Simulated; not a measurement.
# HCu, r2SCAN: a self-consistent calculation at fixed positions

Program: an electronic-structure code (development build), plane waves with its own PAW datasets. The cell is a known structure type with other elements put in, at an estimated volume. It was generated, and needn't be a real material.

## Input

Lengths are in Å, energies in eV and positions fractional. Keys for the starting density, mixing and convergence are left out.

```yaml
crystal:
  lattice:
    - [2.67695, 0.0, 0.0]
    - [0.0, 2.67695, 0.0]
    - [0.0, 0.0, 2.67695]
  atoms:
    - { symbol: H, position: [0.5, 0.5, 0.5] }
    - { symbol: Cu, position: [0.0, 0.0, 0.0] }
kpoints:
  mp_grid: { grid: [7, 7, 7], shift: [0.5, 0.5, 0.5] }
magnetization:
  spin_polarized: false
scf:
  occupations: { method: fermi_dirac, width: 0.0171 }
  lower_state_search: "off"
hamiltonian:
  pseudopotentials: { kind: paw }
  xc: r2scan
basis:
  ecutwfc: 500
```

## Result

- Free energy: -6645.6693 eV per cell, -3322.8346 eV per atom (its zero depends on the PAW datasets)
- Energy extrapolated to zero smearing: -6645.6692 eV per cell
- Valence electrons: 20
- k-points at the start of the run: 20
- Spin: not polarised

Electrons near each atom are the smooth valence density's integral over a sphere (radii in Å: H 0.66, Cu 1.40). The spheres may overlap, only waves up to 11 Å⁻¹ are summed, and the values aren't ionic charges.

| Atom | Electrons |
|---|---|
| H 1 | 0.58 |
| Cu 2 | 18.27 |

Long-wave Fourier components of the smooth valence density, as the integral over the cell of the density times exp(-iG·r), in electrons:

| h k l | d, Å | Re | Im |
|---|---|---|---|
| 0 0 1 | 2.677 | 13.2 | 0.00 |
| 0 1 0 | 2.677 | 13.2 | 0.00 |
| 1 0 0 | 2.677 | 13.2 | 0.00 |
| 0 1 1 | 1.893 | 11.3 | 0.00 |
| 0 1 -1 | 1.893 | 11.3 | 0.00 |
| 1 0 1 | 1.893 | 11.3 | 0.00 |
| 1 0 -1 | 1.893 | 11.3 | 0.00 |
| 1 1 0 | 1.893 | 11.3 | 0.00 |
| 1 -1 0 | 1.893 | 11.3 | 0.00 |
| 1 1 1 | 1.546 | 8.79 | 0.00 |
| 1 1 -1 | 1.546 | 8.79 | 0.00 |
| 1 -1 1 | 1.546 | 8.79 | 0.00 |
| 1 -1 -1 | 1.546 | 8.79 | 0.00 |
| 0 0 2 | 1.339 | 7.64 | 0.00 |

This state isn't known to be the ground state.
